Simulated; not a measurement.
# Fe2C2O6, PBE +U: a self-consistent calculation at fixed positions

Program: an electronic-structure code (development build), plane waves with its own PAW datasets. The cell matches entry 9015555 of the Crystallography Open Database, at 1.043 times its volume per atom.

## Input

Lengths are in Å, energies in eV and positions fractional. Keys for the starting density, mixing and convergence are left out.

```yaml
crystal:
  lattice:
    - [2.21437287, 1.2784644, 4.32023285]
    - [-2.21437287, 1.2784644, 4.32023285]
    - [0.0, -2.55693894, 4.32023285]
  atoms:
    - { symbol: Fe, position: [0.0, 0.0, 0.0] }
    - { symbol: Fe, position: [0.5, 0.5, 0.5] }
    - { symbol: C, position: [0.25, 0.25, 0.25] }
    - { symbol: C, position: [0.75, 0.75, 0.75] }
    - { symbol: O, position: [0.5384, 0.9616, 0.25] }
    - { symbol: O, position: [0.25, 0.5384, 0.9616] }
    - { symbol: O, position: [0.9616, 0.25, 0.5384] }
    - { symbol: O, position: [0.4616, 0.0384, 0.75] }
    - { symbol: O, position: [0.75, 0.4616, 0.0384] }
    - { symbol: O, position: [0.0384, 0.75, 0.4616] }
  symmetry: { detect: false, time_reversal: true }
kpoints:
  mp_grid: { grid: [5, 5, 5], shift: [0.5, 0.5, 0.5] }
magnetization:
  spin_polarized: true
scf:
  occupations: { method: fermi_dirac, width: 0.0281 }
  lower_state_search: "off"
hamiltonian:
  pseudopotentials: { kind: paw }
  xc: pbe
  hubbard:
    projectors: all-electron-ortho-atomic
    sites: [{ species: Fe, l: d, u: 1.89, j: 0.78 }]
basis:
  ecutwfc: 420
```

## Result

- Free energy: -12861.2587 eV per cell, -1286.1259 eV per atom (its zero depends on the PAW datasets)
- Energy extrapolated to zero smearing: -12861.2587 eV per cell
- Valence electrons: 76
- k-points at the start of the run: 63
- Spin: collinear
- Total spin moment of the cell: about 0.0 μB

Electrons near each atom are the smooth valence density's integral over a sphere (radii in Å: Fe 1.40, C 1.06, O 0.95). The spheres may overlap, only waves up to 11 Å⁻¹ are summed, and the values aren't ionic charges. The spin moments are the program's own, from other spheres that don't overlap.

| Atom | Electrons | Spin moment, μB |
|---|---|---|
| Fe 1 | 16.97 | 0.05 |
| Fe 2 | 16.97 | -0.05 |
| C 3 | 6.10 | 0.00 |
| C 4 | 6.10 | 0.00 |
| O 5 | 6.09 | 0.00 |
| O 6 | 6.09 | 0.00 |
| O 7 | 6.09 | 0.00 |
| O 8 | 6.09 | 0.00 |
| O 9 | 6.09 | 0.00 |
| O 10 | 6.09 | 0.00 |

Long-wave Fourier components of the smooth valence density, as its integral over the cell times exp(-iG·r), in electrons:

| h k l | d, Å | Re | Im |
|---|---|---|---|
| 0 1 1 | 3.301 | 14.6 | 0.00 |
| 1 0 1 | 3.301 | 14.6 | 0.00 |
| 1 1 0 | 3.301 | 14.6 | 0.00 |
| 1 1 2 | 2.475 | 27.4 | 0.00 |
| 1 2 1 | 2.475 | 27.4 | 0.00 |
| 2 1 1 | 2.475 | 27.4 | 0.00 |
| 1 -1 0 | 2.214 | 11.9 | 0.00 |
| 0 1 -1 | 2.214 | 11.9 | 0.00 |
| 1 0 -1 | 2.214 | 11.9 | 0.00 |
| 2 2 2 | 2.160 | -4.52 | 0.00 |
| 0 2 1 | 1.971 | 14.4 | 0.00 |
| 2 0 1 | 1.971 | -14.4 | 0.00 |
| 0 1 2 | 1.971 | -14.4 | 0.00 |
| 1 0 2 | 1.971 | 14.4 | 0.00 |

This state isn't known to be the ground state.
